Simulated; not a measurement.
# Ge4Ba4Ca4, a composed functional: a self-consistent calculation at fixed positions

Program: an electronic-structure code (development build), plane waves with its own PAW datasets. The cell is a crystal's, with a point defect. It was generated, and needn't be a real material.

## Input

Lengths are in Å, energies in eV and positions fractional. Keys for the starting density, mixing and convergence are left out.

```yaml
crystal:
  lattice:
    - [8.402693, 0.125599, -0.022577]
    - [0.076586, 5.129199, -0.079736]
    - [-0.025534, -0.147891, 9.653772]
  atoms:
    - { symbol: Ge, position: [0.265465, 0.236709, 0.388911] }
    - { symbol: Ge, position: [0.2228, 0.77164, 0.905742] }
    - { symbol: Ge, position: [0.760496, 0.255381, 0.121378] }
    - { symbol: Ge, position: [0.745078, 0.737757, 0.601356] }
    - { symbol: Ba, position: [0.029488, 0.246071, 0.683576] }
    - { symbol: Ba, position: [0.483386, 0.750716, 0.17502] }
    - { symbol: Ca, position: [0.530965, 0.223067, 0.819144] }
    - { symbol: Ba, position: [0.981244, 0.750164, 0.325931] }
    - { symbol: Ca, position: [0.140748, 0.224694, 0.063836] }
    - { symbol: Ba, position: [0.348717, 0.757576, 0.578916] }
    - { symbol: Ca, position: [0.641185, 0.25078, 0.422896] }
    - { symbol: Ca, position: [0.850888, 0.738403, 0.924873] }
kpoints:
  mp_grid: { grid: [2, 4, 2], shift: [0.5, 0.0, 0.5] }
magnetization:
  spin_polarized: false
scf:
  occupations: { method: fermi_dirac }
  lower_state_search: "off"
hamiltonian:
  pseudopotentials: { kind: paw }
  xc: { exchange: r2scan, correlation: pbe }
basis:
  ecutwfc: 500
```

## Result

- Free energy: -48359.4590 eV per cell, -4029.9549 eV per atom (its zero depends on the PAW datasets)
- Energy extrapolated to zero smearing: -48359.4545 eV per cell
- Valence electrons: 136
- k-points at the start of the run: 8
- Spin: not polarised

Electrons near each atom are the smooth valence density's integral over a sphere (radii in Å: Ge 1.40, Ba 1.40, Ca 1.40). The spheres may overlap, only waves up to 11 Å⁻¹ are summed, and the values aren't ionic charges.

| Atom | Electrons |
|---|---|
| Ge 1 | 12.90 |
| Ge 2 | 12.87 |
| Ge 3 | 12.82 |
| Ge 4 | 12.82 |
| Ba 5 | 7.37 |
| Ba 6 | 7.34 |
| Ca 7 | 8.25 |
| Ba 8 | 7.36 |
| Ca 9 | 8.39 |
| Ba 10 | 7.43 |
| Ca 11 | 8.39 |
| Ca 12 | 8.36 |

Long-wave Fourier components of the smooth valence density, as the integral over the cell of the density times exp(-iG·r), in electrons:

| h k l | d, Å | Re | Im |
|---|---|---|---|
| 0 0 1 | 9.650 | 0.85 | -1.27 |
| 1 0 0 | 8.400 | 1.35 | 0.84 |
| 1 0 -1 | 6.351 | 8.13 | -2.70 |
| 1 0 1 | 6.321 | 8.63 | -0.47 |
| 0 1 0 | 5.126 | 3.78 | -2.20 |
| 0 0 2 | 4.825 | 11.9 | 2.24 |
| 0 1 -1 | 4.585 | 21.5 | 0.53 |
| 0 1 1 | 4.470 | -17.7 | 1.89 |
| 1 1 0 | 4.434 | -1.55 | -0.97 |
| 1 -1 0 | 4.319 | 0.39 | -9.49 |
| 2 0 0 | 4.200 | -29.9 | -4.94 |
| 1 0 -2 | 4.192 | -22.7 | -1.52 |
| 1 0 2 | 4.176 | 27.9 | -3.39 |
| 1 1 -1 | 4.074 | 20.6 | 0.93 |

This state isn't known to be the ground state.
